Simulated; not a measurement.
# Br2Ge4, PBEsol with spin-orbit coupling: a self-consistent calculation at fixed positions

Program: an electronic-structure code (development build), plane waves with its own PAW datasets. The cell is a known structure type with other elements put in, at an estimated volume. It was generated, and needn't be a real material.

## Input

Lengths are in Å, energies in eV and positions fractional. Keys for the starting density, mixing and convergence are left out.

```yaml
crystal:
  lattice:
    - [4.09462, 0.0, 0.0]
    - [2.04731, -8.051014, 0.0]
    - [0.0, 0.0, -4.056415]
  atoms:
    - { symbol: Br, position: [0.106, 0.788, 0.75] }
    - { symbol: Br, position: [0.894, 0.212, 0.25] }
    - { symbol: Ge, position: [0.75, 0.5, 0.75] }
    - { symbol: Ge, position: [0.25, 0.5, 0.25] }
    - { symbol: Ge, position: [0.441, 0.118, 0.75] }
    - { symbol: Ge, position: [0.559, 0.882, 0.25] }
kpoints:
  mp_grid: { grid: [5, 3, 5], shift: [0.0, 0.0, 0.0] }
magnetization:
  noncollinear: true
  spin_orbit: true
scf:
  occupations: { method: fermi_dirac }
hamiltonian:
  pseudopotentials: { kind: paw_fr }
  xc: pbesol
basis:
  ecutwfc: 420
```

## Result

- Free energy: -22485.9631 eV per cell, -3747.6605 eV per atom (its zero depends on the PAW datasets)
- Energy extrapolated to zero smearing: -22485.8845 eV per cell
- Valence electrons: 70
- k-points at the start of the run: 24
- Spin: spinor wavefunctions, with every site's spin moment under 0.01 μB

Electrons near each atom are the smooth valence density's integral over a sphere (radii in Å: Br 1.40, Ge 1.40). The spheres may overlap, only waves up to 11 Å⁻¹ are summed, and the values aren't ionic charges.

| Atom | Electrons |
|---|---|
| Br 1 | 6.02 |
| Br 2 | 6.02 |
| Ge 3 | 12.53 |
| Ge 4 | 12.53 |
| Ge 5 | 12.54 |
| Ge 6 | 12.54 |

Long-wave Fourier components of the smooth valence density, as its integral over the cell times exp(-iG·r), in electrons:

| h k l | d, Å | Re | Im |
|---|---|---|---|
| 0 1 0 | 8.051 | -4.00 | 0.00 |
| 0 2 0 | 4.026 | 16.7 | 0.00 |
| 1 0 0 | 3.968 | -14.0 | 0.00 |
| 1 1 0 | 3.968 | -14.0 | 0.00 |
| 0 1 1 | 3.623 | 6.97 | 0.00 |
| 0 1 -1 | 3.623 | -6.97 | 0.00 |
| 1 2 0 | 3.256 | -11.6 | 0.00 |
| 1 -1 0 | 3.256 | -11.5 | 0.00 |
| 0 2 1 | 2.857 | 16.1 | 0.00 |
| 0 2 -1 | 2.857 | -16.1 | 0.00 |
| 1 0 1 | 2.837 | -8.55 | 0.00 |
| 1 0 -1 | 2.837 | 8.55 | 0.00 |
| 1 1 1 | 2.837 | 8.55 | 0.00 |
| 1 1 -1 | 2.837 | -8.55 | 0.00 |

This state isn't known to be the ground state.
